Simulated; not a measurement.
# WC, a composed functional: a self-consistent calculation at fixed positions

Program: an electronic-structure code (development build), plane waves with its own PAW datasets. The cell matches entry 2102283 of the Crystallography Open Database, at 0.985 times its volume per atom.

## Input

Lengths are in Å, energies in eV and positions fractional. Keys for the starting density, mixing and convergence are left out.

```yaml
crystal:
  lattice:
    - [2.88532678, 0.0, 0.0]
    - [-1.44266339, 2.49876283, 0.0]
    - [0.0, 0.0, 2.81648403]
  atoms:
    - { symbol: W, position: [0.0, 0.0, 0.0] }
    - { symbol: C, position: [0.66667, 0.33333, 0.5] }
kpoints:
  mp_grid: { grid: [7, 7, 6], shift: [0.0, 0.0, 0.0] }
magnetization:
  spin_polarized: false
scf:
  occupations: { method: fermi_dirac, width: 0.1094 }
  lower_state_search: "off"
hamiltonian:
  pseudopotentials: { kind: paw }
  xc: { exchange: b88, correlation: none }
basis:
  ecutwfc: 420
```

## Result

- Free energy: -10544.6581 eV per cell, -5272.3291 eV per atom (its zero depends on the PAW datasets)
- Energy extrapolated to zero smearing: -10544.6494 eV per cell
- Valence electrons: 18
- k-points at the start of the run: 32
- Spin: not polarised

Electrons near each atom are the smooth valence density's integral over a sphere (radii in Å: W 1.40, C 1.06). The spheres may overlap, only waves up to 11 Å⁻¹ are summed, and the values aren't ionic charges.

| Atom | Electrons |
|---|---|
| W 1 | 13.07 |
| C 2 | 4.19 |

Long-wave Fourier components of the smooth valence density, as its integral over the cell times exp(-iG·r), in electrons:

| h k l | d, Å | Re | Im |
|---|---|---|---|
| 0 0 1 | 2.817 | 4.56 | 0.00 |
| 1 0 0 | 2.499 | 4.79 | 1.65 |
| 1 -1 0 | 2.499 | 4.79 | -1.65 |
| 0 1 0 | 2.499 | 4.79 | -1.65 |
| 1 0 1 | 1.869 | 3.88 | -0.95 |
| 1 0 -1 | 1.869 | 3.88 | -0.95 |
| 1 -1 1 | 1.869 | 3.88 | 0.95 |
| 1 -1 -1 | 1.869 | 3.88 | 0.95 |
| 0 1 1 | 1.869 | 3.88 | 0.95 |
| 0 1 -1 | 1.869 | 3.88 | 0.95 |
| 2 -1 0 | 1.443 | 2.01 | 0.00 |
| 1 1 0 | 1.443 | 2.01 | 0.00 |
| 1 -2 0 | 1.443 | 2.01 | 0.00 |
| 0 0 2 | 1.408 | 1.83 | 0.00 |

This state isn't known to be the ground state.
